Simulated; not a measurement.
# B12O2, a composed functional: a self-consistent calculation at fixed positions

Program: an electronic-structure code (development build), plane waves with its own PAW datasets. The cell is a slab in vacuum. It was generated, and needn't be a real material.

## Input

Lengths are in Å, energies in eV and positions fractional. Keys for the starting density, mixing and convergence are left out.

```yaml
crystal:
  lattice:
    - [5.249291, 0.0, 0.0]
    - [2.433318, 4.67803, 0.0]
    - [0.0, 0.0, 11.725113]
  atoms:
    - { symbol: B, position: [0.41632, 0.903175, 0.119619] }
    - { symbol: B, position: [0.885722, 0.410465, 0.106733] }
    - { symbol: B, position: [0.040836, 0.071682, 0.306526] }
    - { symbol: B, position: [0.900668, 0.403453, 0.273463] }
    - { symbol: B, position: [0.253071, 0.236588, 0.059922] }
    - { symbol: B, position: [0.418886, 0.875606, 0.272576] }
    - { symbol: B, position: [0.804727, 0.161408, 0.196685] }
    - { symbol: B, position: [0.143326, 0.799827, 0.192924] }
    - { symbol: B, position: [0.045056, 0.030612, 0.052841] }
    - { symbol: B, position: [0.519629, 0.165597, 0.184061] }
    - { symbol: B, position: [0.287364, 0.24328, 0.319269] }
    - { symbol: B, position: [0.145306, 0.517381, 0.187811] }
    - { symbol: O, position: [0.660142, 0.625928, 0.328274] }
    - { symbol: O, position: [0.67105, 0.674553, 0.0586] }
kpoints:
  mp_grid: { grid: [4, 4, 1], shift: [0.0, 0.5, 0.0] }
magnetization:
  spin_polarized: false
scf:
  occupations: { method: cold, width: 0.0118 }
  lower_state_search: "off"
hamiltonian:
  pseudopotentials: { kind: paw }
  xc: { exchange: r2scan, correlation: pbe }
basis:
  ecutwfc: 500
```

## Result

- Free energy: -3008.5932 eV per cell, -214.8995 eV per atom (its zero depends on the PAW datasets)
- Energy extrapolated to zero smearing: -3008.5932 eV per cell
- Valence electrons: 48
- k-points at the start of the run: 8
- Spin: not polarised

Electrons near each atom are the smooth valence density's integral over a sphere (radii in Å: B 1.15, O 0.95). The spheres may overlap, only waves up to 11 Å⁻¹ are summed, and the values aren't ionic charges.

| Atom | Electrons |
|---|---|
| B 1 | 3.72 |
| B 2 | 3.73 |
| B 3 | 3.28 |
| B 4 | 4.05 |
| B 5 | 2.97 |
| B 6 | 3.62 |
| B 7 | 3.63 |
| B 8 | 3.44 |
| B 9 | 2.74 |
| B 10 | 3.31 |
| B 11 | 2.83 |
| B 12 | 3.30 |
| O 13 | 5.92 |
| O 14 | 5.89 |

Long-wave Fourier components of the smooth valence density, as its integral over the cell times exp(-iG·r), in electrons:

| h k l | d, Å | Re | Im |
|---|---|---|---|
| 0 0 1 | 11.725 | 13.5 | -34.3 |
| 0 0 2 | 5.863 | -9.68 | -8.80 |
| 0 1 0 | 4.678 | -1.50 | 2.03 |
| 1 0 0 | 4.657 | -0.98 | 3.43 |
| 1 1 0 | 4.497 | -5.46 | -14.4 |
| 0 1 1 | 4.345 | 1.66 | 2.11 |
| 0 1 -1 | 4.345 | 0.62 | -0.08 |
| 1 0 1 | 4.328 | 2.39 | 1.22 |
| 1 0 -1 | 4.328 | -1.03 | 0.09 |
| 1 1 1 | 4.199 | -11.0 | -0.01 |
| 1 1 -1 | 4.199 | 6.61 | -5.51 |
| 0 0 3 | 3.908 | 5.04 | -2.19 |
| 0 1 2 | 3.657 | -0.63 | 0.13 |
| 0 1 -2 | 3.657 | 0.26 | 4.18 |

This state isn't known to be the ground state.
